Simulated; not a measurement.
# HoN, a composed functional: a self-consistent calculation at fixed positions

Program: an electronic-structure code (development build), plane waves with its own PAW datasets. The cell is a known structure type with other elements put in, at an estimated volume. It was generated, and needn't be a real material.

## Input

Lengths are in Å, energies in eV and positions fractional. Keys for the starting density, mixing and convergence are left out.

```yaml
crystal:
  lattice:
    - [0.0, 2.403869, 2.403869]
    - [2.403869, 0.0, 2.403869]
    - [2.403869, 2.403869, 0.0]
  atoms:
    - { symbol: Ho, position: [0.0, 0.0, 0.0], spin: 4.0 }
    - { symbol: "N", position: [0.5, 0.5, 0.5], spin: 0.0 }
kpoints:
  mp_grid: { grid: [6, 6, 6], shift: [0, 0, 0] }
magnetization:
  spin_polarized: true
scf:
  occupations: { method: fermi_dirac, width: 0.0574 }
hamiltonian:
  pseudopotentials: { kind: paw }
  xc: { exchange: pbesol, correlation: pbesol, exx: { coeff: 0.385 } }
basis:
  ecutwfc: 420
```

## Result

- Free energy: -11638.9065 eV per cell, -5819.4533 eV per atom (its zero depends on the PAW datasets)
- Energy extrapolated to zero smearing: -11638.9065 eV per cell
- Valence electrons: 26
- k-points at the start of the run: 16
- Spin: collinear
- Total spin moment of the cell: about 4.0 μB

Electrons near each atom are the smooth valence density's integral over a sphere (radii in Å: Ho 1.40, N 1.02). The spheres may overlap, only waves up to 11 Å⁻¹ are summed, and the values aren't ionic charges. The spin moments are the program's own, from other spheres that don't overlap.

| Atom | Electrons | Spin moment, μB |
|---|---|---|
| Ho 1 | 18.97 | 3.99 |
| N 2 | 4.93 | -0.05 |

Long-wave Fourier components of the smooth valence density, as its integral over the cell times exp(-iG·r), in electrons:

| h k l | d, Å | Re | Im |
|---|---|---|---|
| 0 0 1 | 2.776 | 9.39 | 0.00 |
| 0 1 0 | 2.776 | 9.39 | 0.00 |
| 1 0 0 | 2.776 | 9.39 | 0.00 |
| 1 1 1 | 2.776 | 9.39 | 0.00 |
| 0 1 1 | 2.404 | 14.1 | 0.00 |
| 1 0 1 | 2.404 | 14.1 | 0.00 |
| 1 1 0 | 2.404 | 14.1 | 0.00 |
| 0 1 -1 | 1.700 | 8.75 | 0.00 |
| 1 0 -1 | 1.700 | 8.75 | 0.00 |
| 1 1 2 | 1.700 | 8.75 | 0.00 |
| 1 2 1 | 1.700 | 8.75 | 0.00 |
| 1 -1 0 | 1.700 | 8.75 | 0.00 |
| 2 1 1 | 1.700 | 8.75 | 0.00 |
| 0 1 2 | 1.450 | 4.70 | 0.00 |

This state isn't known to be the ground state. An open f shell has many self-consistent states, and a run often ends in a higher one.
